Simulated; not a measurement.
# Na2Cd2Se2Hg6, r2SCAN: a self-consistent calculation at fixed positions

Program: an electronic-structure code (development build), plane waves with its own PAW datasets. The cell is a crystal's, with a point defect. It was generated, and needn't be a real material.

## Input

Lengths are in Å, energies in eV and positions fractional. Keys for the starting density, mixing and convergence are left out.

```yaml
crystal:
  lattice:
    - [6.689325, 0.01553, 0.012213]
    - [-3.331213, 5.919023, -0.007966]
    - [-3.325644, 1.965275, 7.84039]
  atoms:
    - { symbol: Na, position: [0.805518, 0.225212, 0.400573] }
    - { symbol: Na, position: [0.209257, 0.76796, 0.626443] }
    - { symbol: Cd, position: [0.947265, 0.974269, 0.986717] }
    - { symbol: Se, position: [0.630931, 0.347173, 0.9016] }
    - { symbol: Se, position: [0.38951, 0.647533, 0.109556] }
    - { symbol: Hg, position: [0.765905, 0.243087, 0.805692] }
    - { symbol: Hg, position: [0.77706, 0.694737, 0.806985] }
    - { symbol: Hg, position: [0.276905, 0.279134, 0.77472] }
    - { symbol: Hg, position: [0.229255, 0.738209, 0.195884] }
    - { symbol: Hg, position: [0.73589, 0.796717, 0.193987] }
    - { symbol: Hg, position: [0.249184, 0.277879, 0.213548] }
    - { symbol: Cd, position: [0.58512, 0.512199, 0.608319] }
kpoints:
  mp_grid: { grid: [3, 3, 3], shift: [0.0, 0.5, 0.0] }
magnetization:
  spin_polarized: false
scf:
  occupations: { method: fermi_dirac }
  lower_state_search: "off"
hamiltonian:
  pseudopotentials: { kind: paw }
  xc: r2scan
basis:
  ecutwfc: 500
```

## Result

- Free energy: -113408.7148 eV per cell, -9450.7262 eV per atom (its zero depends on the PAW datasets)
- Energy extrapolated to zero smearing: -113408.6463 eV per cell
- Valence electrons: 210
- k-points at the start of the run: 14
- Spin: not polarised

Electrons near each atom are the smooth valence density's integral over a sphere (radii in Å: Na 1.40, Cd 1.40, Se 1.40, Hg 1.40). The spheres may overlap, only waves up to 11 Å⁻¹ are summed, and the values aren't ionic charges.

| Atom | Electrons |
|---|---|
| Na 1 | 8.11 |
| Na 2 | 8.13 |
| Cd 3 | 19.39 |
| Se 4 | 17.93 |
| Se 5 | 17.65 |
| Hg 6 | 19.60 |
| Hg 7 | 19.62 |
| Hg 8 | 19.09 |
| Hg 9 | 19.29 |
| Hg 10 | 19.32 |
| Hg 11 | 18.87 |
| Cd 12 | 19.65 |

Long-wave Fourier components of the smooth valence density, as its integral over the cell times exp(-iG·r), in electrons:

| h k l | d, Å | Re | Im |
|---|---|---|---|
| 0 0 1 | 7.847 | 47.5 | 13.8 |
| 0 1 0 | 5.748 | -22.2 | 2.64 |
| 1 0 0 | 5.669 | -11.6 | 15.8 |
| 1 -1 -1 | 5.640 | -20.7 | -0.63 |
| 0 1 1 | 5.292 | 49.1 | -10.6 |
| 1 0 -1 | 5.223 | 49.0 | 11.0 |
| 1 -1 0 | 5.220 | 45.1 | -0.78 |
| 0 1 -1 | 4.178 | -18.4 | 21.7 |
| 1 0 1 | 4.150 | -26.9 | -1.15 |
| 1 -1 -2 | 4.129 | -29.0 | 13.5 |
| 0 0 2 | 3.924 | -45.7 | -15.3 |
| 0 1 2 | 3.685 | 63.5 | 17.8 |
| 1 -1 1 | 3.665 | 49.6 | 14.1 |
| 1 0 -2 | 3.659 | 48.8 | -3.16 |

This state isn't known to be the ground state.
